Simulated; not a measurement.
# SnScNi2, PBE: a self-consistent calculation at fixed positions

Program: an electronic-structure code (development build), plane waves with its own PAW datasets. The cell matches entry 1522180 of the Crystallography Open Database, at 0.993 times its volume per atom.

## Input

Lengths are in Å, energies in eV and positions fractional. Keys for the starting density, mixing and convergence are left out.

```yaml
crystal:
  lattice:
    - [0.0, 3.106593, 3.106593]
    - [3.106593, 0.0, 3.106593]
    - [3.106593, 3.106593, 0.0]
  atoms:
    - { symbol: Sn, position: [0.0, 0.0, 0.0] }
    - { symbol: Sc, position: [0.5, 0.5, 0.5] }
    - { symbol: Ni, position: [0.25, 0.25, 0.25] }
    - { symbol: Ni, position: [0.75, 0.75, 0.75] }
kpoints:
  mp_grid: { grid: [5, 5, 5], shift: [0.0, 0.0, 0.0] }
magnetization:
  spin_polarized: false
scf:
  occupations: { method: fermi_dirac }
  lower_state_search: "off"
hamiltonian:
  pseudopotentials: { kind: paw }
  xc: pbe
basis:
  ecutwfc: 420
```

## Result

- Free energy: -19841.6716 eV per cell, -4960.4179 eV per atom (its zero depends on the PAW datasets)
- Energy extrapolated to zero smearing: -19841.6237 eV per cell
- Valence electrons: 61
- k-points at the start of the run: 10
- Spin: not polarised

Electrons near each atom are the smooth valence density's integral over a sphere (radii in Å: Sn 1.40, Sc 1.40, Ni 1.38). The spheres may overlap, only waves up to 11 Å⁻¹ are summed, and the values aren't ionic charges.

| Atom | Electrons |
|---|---|
| Sn 1 | 12.42 |
| Sc 2 | 9.70 |
| Ni 3 | 17.78 |
| Ni 4 | 17.78 |

Long-wave Fourier components of the smooth valence density, as its integral over the cell times exp(-iG·r), in electrons:

| h k l | d, Å | Re | Im |
|---|---|---|---|
| 0 1 0 | 3.587 | 2.09 | 0.00 |
| 1 0 0 | 3.587 | 2.09 | 0.00 |
| 1 1 1 | 3.587 | 2.09 | 0.00 |
| 0 0 1 | 3.587 | 2.09 | 0.00 |
| 0 1 1 | 3.107 | -12.8 | 0.00 |
| 1 0 1 | 3.107 | -12.8 | 0.00 |
| 1 1 0 | 3.107 | -12.8 | 0.00 |
| 1 2 1 | 2.197 | 33.0 | 0.00 |
| 2 1 1 | 2.197 | 33.0 | 0.00 |
| 0 1 -1 | 2.197 | 33.0 | 0.00 |
| 1 0 -1 | 2.197 | 33.0 | 0.00 |
| 1 1 2 | 2.197 | 33.0 | 0.00 |
| 1 -1 0 | 2.197 | 33.0 | 0.00 |
| 0 1 2 | 1.873 | 1.05 | 0.00 |

This state isn't known to be the ground state.
